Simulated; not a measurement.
# Ca2In4Bi8, a composed functional: a self-consistent calculation at fixed positions

Program: an electronic-structure code (development build), plane waves with its own PAW datasets. The cell is a known structure type with other elements put in, at an estimated volume. It was generated, and needn't be a real material.

## Input

Lengths are in Å, energies in eV and positions fractional. Keys for the starting density, mixing and convergence are left out.

```yaml
crystal:
  lattice:
    - [0.0, 5.868139, 5.868139]
    - [5.868139, 0.0, 5.868139]
    - [5.868139, 5.868139, 0.0]
  atoms:
    - { symbol: Ca, position: [0.0, 0.0, 0.0] }
    - { symbol: Ca, position: [0.25, 0.25, 0.25] }
    - { symbol: In, position: [0.625, 0.625, 0.625] }
    - { symbol: In, position: [0.125, 0.625, 0.625] }
    - { symbol: In, position: [0.625, 0.625, 0.125] }
    - { symbol: In, position: [0.625, 0.125, 0.625] }
    - { symbol: Bi, position: [0.393, 0.393, 0.393] }
    - { symbol: Bi, position: [0.429, 0.857, 0.857] }
    - { symbol: Bi, position: [0.393, 0.393, 0.821] }
    - { symbol: Bi, position: [0.857, 0.429, 0.857] }
    - { symbol: Bi, position: [0.821, 0.393, 0.393] }
    - { symbol: Bi, position: [0.857, 0.857, 0.857] }
    - { symbol: Bi, position: [0.393, 0.821, 0.393] }
    - { symbol: Bi, position: [0.857, 0.857, 0.429] }
kpoints:
  mp_grid: { grid: [3, 3, 3], shift: [0.0, 0.0, 0.0] }
magnetization:
  spin_polarized: false
scf:
  occupations: { method: fermi_dirac }
  lower_state_search: "off"
hamiltonian:
  pseudopotentials: { kind: paw }
  xc: { exchange: r2scan, correlation: pbe }
basis:
  ecutwfc: 500
```

## Result

- Free energy: -125354.7910 eV per cell, -8953.9136 eV per atom (its zero depends on the PAW datasets)
- Energy extrapolated to zero smearing: -125354.7004 eV per cell
- Valence electrons: 192
- k-points at the start of the run: 4
- Spin: not polarised

Electrons near each atom are the smooth valence density's integral over a sphere (radii in Å: Ca 1.40, In 1.40, Bi 1.40). The spheres may overlap, only waves up to 11 Å⁻¹ are summed, and the values aren't ionic charges.

| Atom | Electrons |
|---|---|
| Ca 1 | 8.56 |
| Ca 2 | 8.56 |
| In 3 | 11.84 |
| In 4 | 11.84 |
| In 5 | 11.84 |
| In 6 | 11.84 |
| Bi 7 | 13.09 |
| Bi 8 | 13.09 |
| Bi 9 | 13.09 |
| Bi 10 | 13.09 |
| Bi 11 | 13.09 |
| Bi 12 | 13.09 |
| Bi 13 | 13.09 |
| Bi 14 | 13.09 |

Long-wave Fourier components of the smooth valence density, as its integral over the cell times exp(-iG·r), in electrons:

| h k l | d, Å | Re | Im |
|---|---|---|---|
| 0 0 1 | 6.776 | -19.9 | 19.9 |
| 0 1 0 | 6.776 | -19.9 | 19.9 |
| 1 0 0 | 6.776 | -19.9 | 19.9 |
| 1 1 1 | 6.776 | -19.9 | -19.9 |
| 1 2 1 | 4.149 | 18.2 | 0.00 |
| 2 1 1 | 4.149 | 18.2 | 0.00 |
| 0 1 -1 | 4.149 | 18.2 | 0.00 |
| 1 0 -1 | 4.149 | 18.2 | 0.00 |
| 1 1 2 | 4.149 | 18.2 | 0.00 |
| 1 -1 0 | 4.149 | 18.2 | 0.00 |
| 0 1 2 | 3.539 | 15.3 | 15.3 |
| 0 2 1 | 3.539 | 15.3 | 15.3 |
| 1 0 2 | 3.539 | 15.3 | 15.3 |
| 1 2 2 | 3.539 | 15.3 | -15.3 |

This state isn't known to be the ground state.
